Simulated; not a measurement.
# Se2K3F8, a composed functional: a self-consistent calculation at fixed positions

Program: an electronic-structure code (development build), plane waves with its own PAW datasets. The cell is a crystal's, with a point defect. It was generated, and needn't be a real material.

## Input

Lengths are in Å, energies in eV and positions fractional. Keys for the starting density, mixing and convergence are left out.

```yaml
crystal:
  lattice:
    - [6.338308, -0.179515, 0.201428]
    - [-3.324618, 5.547916, -0.164698]
    - [0.257566, -0.094473, 7.978621]
  atoms:
    - { symbol: Se, position: [0.306359, 0.66857, 0.284715] }
    - { symbol: Se, position: [0.66384, 0.32525, 0.733466] }
    - { symbol: K, position: [0.330119, 0.688185, 0.790645] }
    - { symbol: K, position: [0.627687, 0.339436, 0.184904] }
    - { symbol: K, position: [0.986213, 0.01911, 0.489273] }
    - { symbol: F, position: [0.304896, 0.62429, 0.471658] }
    - { symbol: F, position: [0.638553, 0.308233, 0.50813] }
    - { symbol: F, position: [0.174437, 0.367951, 0.205537] }
    - { symbol: F, position: [0.611487, 0.803165, 0.220137] }
    - { symbol: F, position: [0.215266, 0.835759, 0.204391] }
    - { symbol: F, position: [0.363136, 0.215066, 0.800844] }
    - { symbol: F, position: [0.82519, 0.607077, 0.79555] }
    - { symbol: F, position: [0.774246, 0.162166, 0.786281] }
kpoints:
  mp_grid: { grid: [4, 4, 3], shift: [0.0, 0.0, 0.5] }
magnetization:
  spin_polarized: false
scf:
  occupations: { method: fermi_dirac }
  lower_state_search: "off"
hamiltonian:
  pseudopotentials: { kind: paw }
  xc:
    exchange: { pbe: { weight: 1.0, kappa: 0.616, mu: 0.2674 } }
    correlation: { pbe: { weight: 1.0, beta: 0.0857 } }
basis:
  ecutwfc: 420
```

## Result

- Free energy: -22065.4997 eV per cell, -1697.3461 eV per atom (its zero depends on the PAW datasets)
- Energy extrapolated to zero smearing: -22065.3602 eV per cell
- Valence electrons: 115
- k-points at the start of the run: 26
- Spin: not polarised

Electrons near each atom are the smooth valence density's integral over a sphere (radii in Å: Se 1.40, K 1.40, F 0.96). The spheres may overlap, only waves up to 11 Å⁻¹ are summed, and the values aren't ionic charges.

| Atom | Electrons |
|---|---|
| Se 1 | 18.73 |
| Se 2 | 18.20 |
| K 3 | 7.82 |
| K 4 | 7.83 |
| K 5 | 7.80 |
| F 6 | 7.00 |
| F 7 | 6.75 |
| F 8 | 6.78 |
| F 9 | 6.80 |
| F 10 | 6.86 |
| F 11 | 6.80 |
| F 12 | 6.89 |
| F 13 | 6.87 |

Long-wave Fourier components of the smooth valence density, as its integral over the cell times exp(-iG·r), in electrons:

| h k l | d, Å | Re | Im |
|---|---|---|---|
| 0 0 1 | 7.965 | -10.3 | -0.93 |
| 1 -1 0 | 5.605 | -21.3 | -0.77 |
| 0 1 0 | 5.451 | -18.4 | -3.18 |
| 1 0 0 | 5.341 | -20.2 | -3.33 |
| 1 -1 1 | 4.735 | 25.6 | -5.69 |
| 0 1 -1 | 4.543 | -26.3 | -0.46 |
| 1 0 1 | 4.527 | -29.7 | 0.22 |
| 0 1 1 | 4.455 | 26.2 | -0.16 |
| 1 -1 -1 | 4.447 | -24.5 | -3.38 |
| 1 0 -1 | 4.350 | 26.8 | 2.19 |
| 0 0 2 | 3.982 | -46.2 | 4.35 |
| 1 -1 2 | 3.354 | 9.72 | -0.13 |
| 1 0 2 | 3.261 | 21.3 | 1.74 |
| 0 1 -2 | 3.248 | 20.1 | -1.19 |

This state isn't known to be the ground state.
